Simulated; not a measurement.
# Sr2GaCO6, PBE: a self-consistent calculation at fixed positions

Program: an electronic-structure code (development build), plane waves with its own PAW datasets. The cell is a known structure type with other elements put in, then strained and with its atoms displaced. It was generated, and needn't be a real material.

## Input

Lengths are in Å, energies in eV and positions fractional. Keys for the starting density, mixing and convergence are left out.

```yaml
crystal:
  lattice:
    - [0.070229, 5.479991, -0.309792]
    - [5.689372, 0.070229, 0.034509]
    - [2.855367, 2.994446, -4.070071]
  atoms:
    - { symbol: Sr, position: [0.750978, 0.259622, 0.497276] }
    - { symbol: Sr, position: [0.263174, 0.759145, 0.478401] }
    - { symbol: Ga, position: [0.008344, 0.99287, 0.998886] }
    - { symbol: C, position: [0.523736, 0.48036, 0.002009] }
    - { symbol: O, position: [0.254993, 0.260045, 0.494269] }
    - { symbol: O, position: [0.752693, 0.734025, 0.5086] }
    - { symbol: O, position: [0.228407, 0.279873, 0.99507] }
    - { symbol: O, position: [0.267166, 0.764939, 0.005343] }
    - { symbol: O, position: [0.760233, 0.739246, 0.998145] }
    - { symbol: O, position: [0.753043, 0.240896, 0.985675] }
kpoints:
  mp_grid: { grid: [4, 4, 5], shift: [0.5, 0.5, 0.0] }
magnetization:
  spin_polarized: false
scf:
  occupations: { method: fermi_dirac }
  lower_state_search: "off"
hamiltonian:
  pseudopotentials: { kind: paw }
  xc: pbe
basis:
  ecutwfc: 420
```

## Result

- Free energy: -14522.4604 eV per cell, -1452.2460 eV per atom (its zero depends on the PAW datasets)
- Energy extrapolated to zero smearing: -14522.3613 eV per cell
- Valence electrons: 73
- k-points at the start of the run: 40
- Spin: not polarised

Electrons near each atom are the smooth valence density's integral over a sphere (radii in Å: Sr 1.40, Ga 1.40, C 1.06, O 0.95). The spheres may overlap, only waves up to 11 Å⁻¹ are summed, and the values aren't ionic charges.

| Atom | Electrons |
|---|---|
| Sr 1 | 8.04 |
| Sr 2 | 8.03 |
| Ga 3 | 12.88 |
| C 4 | 3.00 |
| O 5 | 5.54 |
| O 6 | 5.52 |
| O 7 | 5.52 |
| O 8 | 5.54 |
| O 9 | 5.54 |
| O 10 | 5.57 |

Long-wave Fourier components of the smooth valence density, as its integral over the cell times exp(-iG·r), in electrons:

| h k l | d, Å | Re | Im |
|---|---|---|---|
| 1 0 1 | 4.730 | 7.22 | 0.06 |
| 0 1 0 | 4.633 | 6.37 | 0.19 |
| 0 1 1 | 4.570 | 9.25 | 0.36 |
| 1 0 0 | 4.256 | 7.73 | -0.11 |
| 1 1 1 | 3.989 | 10.4 | -0.43 |
| 0 0 1 | 3.913 | 10.7 | -0.29 |
| 1 -1 0 | 3.885 | 10.2 | -0.85 |
| 1 1 2 | 2.900 | 10.5 | 0.23 |
| 1 -1 1 | 2.890 | 10.4 | 1.07 |
| 0 2 1 | 2.844 | 10.9 | 2.05 |
| 2 0 1 | 2.726 | 10.3 | -1.90 |
| 1 1 0 | 2.698 | 9.83 | -1.35 |
| 1 -1 -1 | 2.641 | 9.34 | -0.32 |
| 1 0 2 | 2.463 | 7.39 | 0.03 |

This state isn't known to be the ground state.
